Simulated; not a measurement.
# Bi4O6, PBE: a self-consistent calculation at fixed positions

Program: an electronic-structure code (development build), plane waves with its own PAW datasets. The cell is disordered. It was generated, and needn't be a real material.

## Input

Lengths are in Å, energies in eV and positions fractional. Keys for the starting density, mixing and convergence are left out.

```yaml
crystal:
  lattice:
    - [6.344432, -0.430977, 1.135237]
    - [0.128151, 5.456027, -0.83268]
    - [-0.513361, -0.234847, 4.977643]
  atoms:
    - { symbol: Bi, position: [0.905029, 0.30363, 0.376686] }
    - { symbol: Bi, position: [0.228431, 0.739721, 0.266483] }
    - { symbol: Bi, position: [0.62638, 0.447318, 0.938651] }
    - { symbol: Bi, position: [0.674214, 0.812312, 0.515452] }
    - { symbol: O, position: [0.012162, 0.042184, 0.720403] }
    - { symbol: O, position: [0.314585, 0.167997, 0.727116] }
    - { symbol: O, position: [0.531515, 0.96647, 0.019653] }
    - { symbol: O, position: [0.837609, 0.897378, 0.012053] }
    - { symbol: O, position: [0.301405, 0.219584, 0.337333] }
    - { symbol: O, position: [0.088512, 0.617347, 0.777787] }
kpoints:
  mp_grid: { grid: [3, 4, 4], shift: [0.0, 0.5, 0.0] }
magnetization:
  spin_polarized: false
scf:
  occupations: { method: fermi_dirac }
  lower_state_search: "off"
hamiltonian:
  pseudopotentials: { kind: paw }
  xc: pbe
basis:
  ecutwfc: 420
```

## Result

- Free energy: -52971.6963 eV per cell, -5297.1696 eV per atom (its zero depends on the PAW datasets)
- Energy extrapolated to zero smearing: -52971.5615 eV per cell
- Valence electrons: 96
- k-points at the start of the run: 24
- Spin: not polarised

Electrons near each atom are the smooth valence density's integral over a sphere (radii in Å: Bi 1.40, O 0.95). The spheres may overlap, only waves up to 11 Å⁻¹ are summed, and the values aren't ionic charges.

| Atom | Electrons |
|---|---|
| Bi 1 | 12.64 |
| Bi 2 | 12.50 |
| Bi 3 | 12.65 |
| Bi 4 | 12.67 |
| O 5 | 5.29 |
| O 6 | 5.23 |
| O 7 | 5.34 |
| O 8 | 5.33 |
| O 9 | 5.30 |
| O 10 | 5.34 |

Long-wave Fourier components of the smooth valence density, as its integral over the cell times exp(-iG·r), in electrons:

| h k l | d, Å | Re | Im |
|---|---|---|---|
| 1 0 0 | 6.430 | 1.35 | 6.73 |
| 0 1 0 | 5.402 | 3.27 | 4.25 |
| 0 0 1 | 4.899 | -2.97 | -3.42 |
| 1 -1 0 | 4.255 | 0.04 | 1.32 |
| 0 1 -1 | 4.041 | -5.68 | 0.06 |
| 1 1 0 | 4.027 | -0.89 | -4.77 |
| 1 0 1 | 4.025 | -14.8 | 1.63 |
| 1 0 -1 | 3.781 | -3.85 | 3.65 |
| 1 -1 1 | 3.578 | 7.44 | 2.28 |
| 0 1 1 | 3.322 | -1.13 | 3.24 |
| 1 1 -1 | 3.284 | 14.2 | 12.9 |
| 2 0 0 | 3.215 | -8.01 | -6.12 |
| 1 1 1 | 2.963 | 5.16 | 3.35 |
| 1 -1 -1 | 2.940 | -7.01 | -23.8 |

This state isn't known to be the ground state.
